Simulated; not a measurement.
# Mg4As6Br2, r2SCAN: a self-consistent calculation at fixed positions

Program: an electronic-structure code (development build), plane waves with its own PAW datasets. The cell is a known structure type with other elements put in, at an estimated volume. It was generated, and needn't be a real material.

## Input

Lengths are in Å, energies in eV and positions fractional. Keys for the starting density, mixing and convergence are left out.

```yaml
crystal:
  lattice:
    - [3.98262, 4.521903, 0.0]
    - [3.98262, -4.521903, 0.0]
    - [1.504436, 0.0, -7.528978]
  atoms:
    - { symbol: Mg, position: [0.153, 0.847, 0.0] }
    - { symbol: Mg, position: [0.847, 0.153, 0.5] }
    - { symbol: Mg, position: [0.644, 0.36, 0.914] }
    - { symbol: Mg, position: [0.36, 0.644, 0.414] }
    - { symbol: As, position: [0.168, 0.074, 0.683] }
    - { symbol: As, position: [0.074, 0.168, 0.183] }
    - { symbol: As, position: [0.032, 0.452, 0.961] }
    - { symbol: As, position: [0.452, 0.032, 0.461] }
    - { symbol: As, position: [0.417, 0.323, 0.243] }
    - { symbol: As, position: [0.323, 0.417, 0.743] }
    - { symbol: Br, position: [0.623, 0.883, 0.96] }
    - { symbol: Br, position: [0.883, 0.623, 0.46] }
kpoints:
  mp_grid: { grid: [3, 3, 3], shift: [0.5, 0.5, 0.0] }
magnetization:
  spin_polarized: false
scf:
  occupations: { method: fermi_dirac }
  lower_state_search: "off"
hamiltonian:
  pseudopotentials: { kind: paw }
  xc: r2scan
basis:
  ecutwfc: 500
```

## Result

- Free energy: -42485.8415 eV per cell, -3540.4868 eV per atom (its zero depends on the PAW datasets)
- Energy extrapolated to zero smearing: -42485.8415 eV per cell
- Valence electrons: 144
- k-points at the start of the run: 10
- Spin: not polarised

Electrons near each atom are the smooth valence density's integral over a sphere (radii in Å: Mg 1.40, As 1.40, Br 1.40). The spheres may overlap, only waves up to 11 Å⁻¹ are summed, and the values aren't ionic charges.

| Atom | Electrons |
|---|---|
| Mg 1 | 9.01 |
| Mg 2 | 9.01 |
| Mg 3 | 9.04 |
| Mg 4 | 9.04 |
| As 5 | 14.41 |
| As 6 | 14.41 |
| As 7 | 14.46 |
| As 8 | 14.46 |
| As 9 | 14.42 |
| As 10 | 14.42 |
| Br 11 | 6.12 |
| Br 12 | 6.12 |

Long-wave Fourier components of the smooth valence density, as its integral over the cell times exp(-iG·r), in electrons:

| h k l | d, Å | Re | Im |
|---|---|---|---|
| 0 1 0 | 5.911 | 0.54 | -35.0 |
| 1 0 0 | 5.911 | 0.54 | -35.0 |
| 0 1 1 | 5.026 | -21.7 | -6.18 |
| 1 0 1 | 5.026 | 21.7 | 6.18 |
| 1 -1 0 | 4.522 | 9.71 | 0.00 |
| 0 1 -1 | 4.347 | -15.3 | 3.67 |
| 1 0 -1 | 4.347 | 15.3 | -3.67 |
| 1 1 0 | 3.905 | -0.48 | -2.40 |
| 1 -1 1 | 3.877 | 2.00 | -4.38 |
| 1 -1 -1 | 3.877 | -2.00 | -4.38 |
| 0 0 2 | 3.764 | 12.0 | 9.23 |
| 0 1 2 | 3.413 | -3.35 | 6.16 |
| 1 0 2 | 3.413 | -3.35 | 6.16 |
| 1 1 2 | 3.022 | -13.6 | -8.86 |

This state isn't known to be the ground state.
